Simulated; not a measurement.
# Sn2Tm2Pd4, a composed functional: a self-consistent calculation at fixed positions

Program: an electronic-structure code (development build), plane waves with its own PAW datasets. The cell is disordered. It was generated, and needn't be a real material.

## Input

Lengths are in Å, energies in eV and positions fractional. Keys for the starting density, mixing and convergence are left out.

```yaml
crystal:
  lattice:
    - [5.702065, -0.090679, 0.106062]
    - [0.083481, 5.860264, 1.145451]
    - [-0.239544, 1.323312, 5.150244]
  atoms:
    - { symbol: Sn, position: [0.698207, 0.796694, 0.292281] }
    - { symbol: Sn, position: [0.999463, 0.490092, 0.259983] }
    - { symbol: Tm, position: [0.642633, 0.314143, 0.061602] }
    - { symbol: Tm, position: [0.426576, 0.364334, 0.544072] }
    - { symbol: Pd, position: [0.999298, 0.588013, 0.685829] }
    - { symbol: Pd, position: [0.146754, 0.035759, 0.429706] }
    - { symbol: Pd, position: [0.889765, 0.935735, 0.8336] }
    - { symbol: Pd, position: [0.276802, 0.846119, 0.120868] }
kpoints:
  mp_grid: { grid: [3, 4, 4], shift: [0.0, 0.5, 0.0] }
magnetization:
  spin_polarized: false
scf:
  occupations: { method: methfessel_paxton, width: 0.0127 }
  lower_state_search: "off"
hamiltonian:
  pseudopotentials: { kind: paw }
  xc:
    exchange: { pbe: { weight: 1.0, kappa: 0.937, mu: 0.1539 } }
    correlation: lyp
basis:
  ecutwfc: 420
```

## Result

- Free energy: -65240.6365 eV per cell, -8155.0796 eV per atom (its zero depends on the PAW datasets)
- Energy extrapolated to zero smearing: -65240.6367 eV per cell
- Valence electrons: 146
- k-points at the start of the run: 24
- Spin: not polarised

Electrons near each atom are the smooth valence density's integral over a sphere (radii in Å: Sn 1.40, Tm 1.40, Pd 1.40). The spheres may overlap, only waves up to 11 Å⁻¹ are summed, and the values aren't ionic charges.

| Atom | Electrons |
|---|---|
| Sn 1 | 12.72 |
| Sn 2 | 12.81 |
| Tm 3 | 21.11 |
| Tm 4 | 21.14 |
| Pd 5 | 17.52 |
| Pd 6 | 17.47 |
| Pd 7 | 17.49 |
| Pd 8 | 17.51 |

Long-wave Fourier components of the smooth valence density, as its integral over the cell times exp(-iG·r), in electrons:

| h k l | d, Å | Re | Im |
|---|---|---|---|
| 1 0 0 | 5.700 | 12.2 | -0.08 |
| 0 1 0 | 5.394 | -3.94 | 0.65 |
| 0 0 1 | 4.805 | -5.34 | -13.6 |
| 0 1 1 | 4.737 | 11.4 | 2.04 |
| 1 1 0 | 3.951 | 12.2 | 18.4 |
| 1 -1 0 | 3.885 | 5.81 | -34.2 |
| 1 0 -1 | 3.740 | 1.27 | 9.64 |
| 1 -1 -1 | 3.679 | -29.5 | -15.1 |
| 1 0 1 | 3.612 | -8.79 | 34.5 |
| 1 1 1 | 3.608 | -8.06 | -4.99 |
| 0 1 -1 | 3.004 | 7.45 | 9.02 |
| 0 2 1 | 2.954 | -4.40 | 26.9 |
| 2 0 0 | 2.850 | 7.03 | -3.35 |
| 0 2 0 | 2.697 | 6.82 | 33.8 |

This state isn't known to be the ground state.
